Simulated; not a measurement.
# Pb6Tb2, PBE: a self-consistent calculation at fixed positions

Program: an electronic-structure code (development build), plane waves with its own PAW datasets. The cell matches entry 1538899 of the Crystallography Open Database, at 1.017 times its volume per atom.

## Input

Lengths are in Å, energies in eV and positions fractional. Keys for the starting density, mixing and convergence are left out.

```yaml
crystal:
  lattice:
    - [4.83744842, 4.83744842, 0.0]
    - [4.83744842, -4.83744842, 0.0]
    - [0.0, 0.0, 4.83744842]
  atoms:
    - { symbol: Pb, position: [0.25, 0.75, 0.5] }
    - { symbol: Pb, position: [0.75, 0.25, 0.5] }
    - { symbol: Pb, position: [0.25, 0.25, 0.5] }
    - { symbol: Pb, position: [0.75, 0.75, 0.5] }
    - { symbol: Pb, position: [0.0, 0.5, 0.0] }
    - { symbol: Pb, position: [0.5, 0.0, 0.0] }
    - { symbol: Tb, position: [0.0, 0.0, 0.0], spin: 6.0 }
    - { symbol: Tb, position: [0.5, 0.5, 0.0], spin: -6.0 }
kpoints:
  mp_grid: { grid: [3, 3, 4], shift: [0.5, 0.5, 0.5] }
magnetization:
  spin_polarized: true
scf:
  occupations: { method: gaussian, width: 0.0814 }
hamiltonian:
  pseudopotentials: { kind: paw }
  xc: pbe
basis:
  ecutwfc: 420
```

## Result

- Free energy: -91328.5178 eV per cell, -11416.0647 eV per atom (its zero depends on the PAW datasets)
- Energy extrapolated to zero smearing: -91328.4979 eV per cell
- Valence electrons: 122
- k-points at the start of the run: 6
- Spin: collinear
- Total spin moment of the cell: about 0.0 μB

Electrons near each atom are the smooth valence density's integral over a sphere (radii in Å: Pb 1.40, Tb 1.40). The spheres may overlap, only waves up to 11 Å⁻¹ are summed, and the values aren't ionic charges. The spin moments are the program's own, from other spheres that don't overlap.

| Atom | Electrons | Spin moment, μB |
|---|---|---|
| Pb 1 | 12.06 | 0.00 |
| Pb 2 | 12.06 | 0.00 |
| Pb 3 | 12.06 | 0.00 |
| Pb 4 | 12.06 | 0.00 |
| Pb 5 | 12.06 | 0.00 |
| Pb 6 | 12.06 | 0.00 |
| Tb 7 | 16.73 | 5.71 |
| Tb 8 | 16.73 | -5.71 |

Long-wave Fourier components of the smooth valence density, as its integral over the cell times exp(-iG·r), in electrons:

| h k l | d, Å | Re | Im |
|---|---|---|---|
| 0 0 1 | 4.837 | 8.89 | 0.00 |
| 1 1 0 | 4.837 | 8.89 | 0.00 |
| 1 -1 0 | 4.837 | 8.89 | 0.00 |
| 0 2 0 | 3.421 | 8.21 | 0.00 |
| 1 1 1 | 3.421 | 8.20 | 0.00 |
| 1 1 -1 | 3.421 | 8.20 | 0.00 |
| 1 -1 1 | 3.421 | 8.20 | 0.00 |
| 1 -1 -1 | 3.421 | 8.20 | 0.00 |
| 2 0 0 | 3.421 | 8.21 | 0.00 |
| 0 2 1 | 2.793 | 63.1 | 0.00 |
| 0 2 -1 | 2.793 | 63.1 | 0.00 |
| 2 0 1 | 2.793 | 63.1 | 0.00 |
| 2 0 -1 | 2.793 | 63.1 | 0.00 |
| 0 0 2 | 2.419 | 53.5 | 0.00 |

This state isn't known to be the ground state. An open f shell has many self-consistent states, and a run often ends in a higher one.
